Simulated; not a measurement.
# Cu2S2Fe2O2, r2SCAN +U: a self-consistent calculation at fixed positions

Program: an electronic-structure code (development build), plane waves with its own PAW datasets. The cell matches entry 7129253 of the Crystallography Open Database, at 0.971 times its volume per atom.

## Input

Lengths are in Å, energies in eV and positions fractional. Keys for the starting density, mixing and convergence are left out.

```yaml
crystal:
  lattice:
    - [3.78495061, 0.0, 0.0]
    - [0.0, 3.78495061, 0.0]
    - [0.0, 0.0, 8.56142182]
  atoms:
    - { symbol: Cu, position: [0.75, 0.25, 0.5] }
    - { symbol: Cu, position: [0.25, 0.75, 0.5] }
    - { symbol: S, position: [0.25, 0.25, 0.3442] }
    - { symbol: S, position: [0.75, 0.75, 0.6558] }
    - { symbol: Fe, position: [0.25, 0.75, 0.0] }
    - { symbol: Fe, position: [0.75, 0.25, 0.0] }
    - { symbol: O, position: [0.25, 0.25, 0.9256] }
    - { symbol: O, position: [0.75, 0.75, 0.0744] }
kpoints:
  mp_grid: { grid: [5, 5, 2], shift: [0.0, 0.0, 0.5] }
magnetization:
  spin_polarized: true
scf:
  occupations: { method: fermi_dirac }
hamiltonian:
  pseudopotentials: { kind: paw }
  xc: r2scan
  hubbard: { projectors: atomic, sites: [{ species: Cu, l: d, u_eff: 3.31 }] }
basis:
  ecutwfc: 500
```

## Result

- Free energy: -25182.1439 eV per cell, -3147.7680 eV per atom (its zero depends on the PAW datasets)
- Energy extrapolated to zero smearing: -25182.0751 eV per cell
- Valence electrons: 94
- k-points at the start of the run: 6
- Spin: collinear
- Total spin moment of the cell: about 9.0 μB

Electrons near each atom are the smooth valence density's integral over a sphere (radii in Å: Cu 1.40, S 1.32, Fe 1.40, O 0.95). The spheres may overlap, only waves up to 11 Å⁻¹ are summed, and the values aren't ionic charges. The spin moments are the program's own, from other spheres that don't overlap.

| Atom | Electrons | Spin moment, μB |
|---|---|---|
| Cu 1 | 18.89 | 0.08 |
| Cu 2 | 18.89 | 0.08 |
| S 3 | 5.35 | 0.11 |
| S 4 | 5.35 | 0.11 |
| Fe 5 | 15.66 | 3.54 |
| Fe 6 | 15.66 | 3.54 |
| O 7 | 5.74 | 0.38 |
| O 8 | 5.74 | 0.38 |

Long-wave Fourier components of the smooth valence density, as its integral over the cell times exp(-iG·r), in electrons:

| h k l | d, Å | Re | Im |
|---|---|---|---|
| 0 0 1 | 8.561 | -2.05 | 0.00 |
| 0 0 2 | 4.281 | 62.2 | 0.00 |
| 0 1 1 | 3.462 | -0.92 | 0.00 |
| 0 1 -1 | 3.462 | 0.92 | 0.00 |
| 1 0 1 | 3.462 | -0.92 | 0.00 |
| 1 0 -1 | 3.462 | 0.92 | 0.00 |
| 0 0 3 | 2.854 | -0.35 | 0.00 |
| 0 1 2 | 2.836 | 11.3 | 0.00 |
| 0 1 -2 | 2.836 | -11.3 | 0.00 |
| 1 0 2 | 2.836 | 11.3 | 0.00 |
| 1 0 -2 | 2.836 | -11.3 | 0.00 |
| 1 1 0 | 2.676 | 36.1 | 0.00 |
| 1 -1 0 | 2.676 | -36.1 | 0.00 |
| 1 1 1 | 2.554 | -11.6 | 0.00 |

This state isn't known to be the ground state.
